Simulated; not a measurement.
# Ni4AsSbTe4, PBE: a self-consistent calculation at fixed positions

Program: an electronic-structure code (development build), plane waves with its own PAW datasets. The cell is a crystal's, with a point defect. It was generated, and needn't be a real material.

## Input

Lengths are in Å, energies in eV and positions fractional. Keys for the starting density, mixing and convergence are left out.

```yaml
crystal:
  lattice:
    - [1.909366, 3.341898, -0.062627]
    - [-1.838097, 3.300751, -0.001243]
    - [-0.246256, -0.147936, 15.788193]
  atoms:
    - { symbol: Ni, position: [0.99687, 0.936497, 0.1616] }
    - { symbol: Ni, position: [0.009621, 0.079928, 0.65364] }
    - { symbol: Ni, position: [0.003588, 0.033136, 0.332143] }
    - { symbol: Ni, position: [0.984232, 0.024282, 0.831546] }
    - { symbol: As, position: [0.269935, 0.429264, 0.235595] }
    - { symbol: Sb, position: [0.740656, 0.642152, 0.748581] }
    - { symbol: Te, position: [0.388824, 0.287155, 0.587003] }
    - { symbol: Te, position: [0.666444, 0.645492, 0.088716] }
    - { symbol: Te, position: [0.311217, 0.31913, 0.914482] }
    - { symbol: Te, position: [0.64102, 0.626383, 0.411169] }
kpoints:
  mp_grid: { grid: [6, 6, 2], shift: [0.5, 0.5, 0.5] }
magnetization:
  spin_polarized: false
scf:
  occupations: { method: fermi_dirac }
  lower_state_search: "off"
hamiltonian:
  pseudopotentials: { kind: paw }
  xc: pbe
basis:
  ecutwfc: 420
```

## Result

- Free energy: -62619.1412 eV per cell, -6261.9141 eV per atom (its zero depends on the PAW datasets)
- Energy extrapolated to zero smearing: -62619.0526 eV per cell
- Valence electrons: 166
- k-points at the start of the run: 36
- Spin: not polarised

Electrons near each atom are the smooth valence density's integral over a sphere (radii in Å: Ni 1.38, As 1.40, Sb 1.40, Te 1.40). The spheres may overlap, only waves up to 11 Å⁻¹ are summed, and the values aren't ionic charges.

| Atom | Electrons |
|---|---|
| Ni 1 | 18.41 |
| Ni 2 | 18.24 |
| Ni 3 | 17.87 |
| Ni 4 | 18.06 |
| As 5 | 14.36 |
| Sb 6 | 13.28 |
| Te 7 | 14.28 |
| Te 8 | 14.22 |
| Te 9 | 14.16 |
| Te 10 | 14.16 |

Long-wave Fourier components of the smooth valence density, as its integral over the cell times exp(-iG·r), in electrons:

| h k l | d, Å | Re | Im |
|---|---|---|---|
| 0 0 1 | 15.780 | 0.48 | -0.91 |
| 0 0 2 | 7.890 | -32.3 | -4.90 |
| 0 0 3 | 5.260 | -3.15 | 2.50 |
| 0 0 4 | 3.945 | -40.1 | -0.05 |
| 1 1 0 | 3.320 | 26.3 | -5.17 |
| 1 0 0 | 3.292 | 31.9 | 0.19 |
| 1 1 -1 | 3.261 | -11.1 | 16.5 |
| 1 0 -1 | 3.247 | 7.27 | -1.70 |
| 1 1 1 | 3.237 | 2.30 | 1.10 |
| 0 1 0 | 3.233 | 18.2 | -7.32 |
| 1 0 1 | 3.199 | -0.04 | -0.77 |
| 0 1 1 | 3.179 | 13.5 | 14.1 |
| 0 0 5 | 3.156 | 7.96 | 0.63 |
| 0 1 -1 | 3.156 | -17.0 | 1.51 |

This state isn't known to be the ground state.
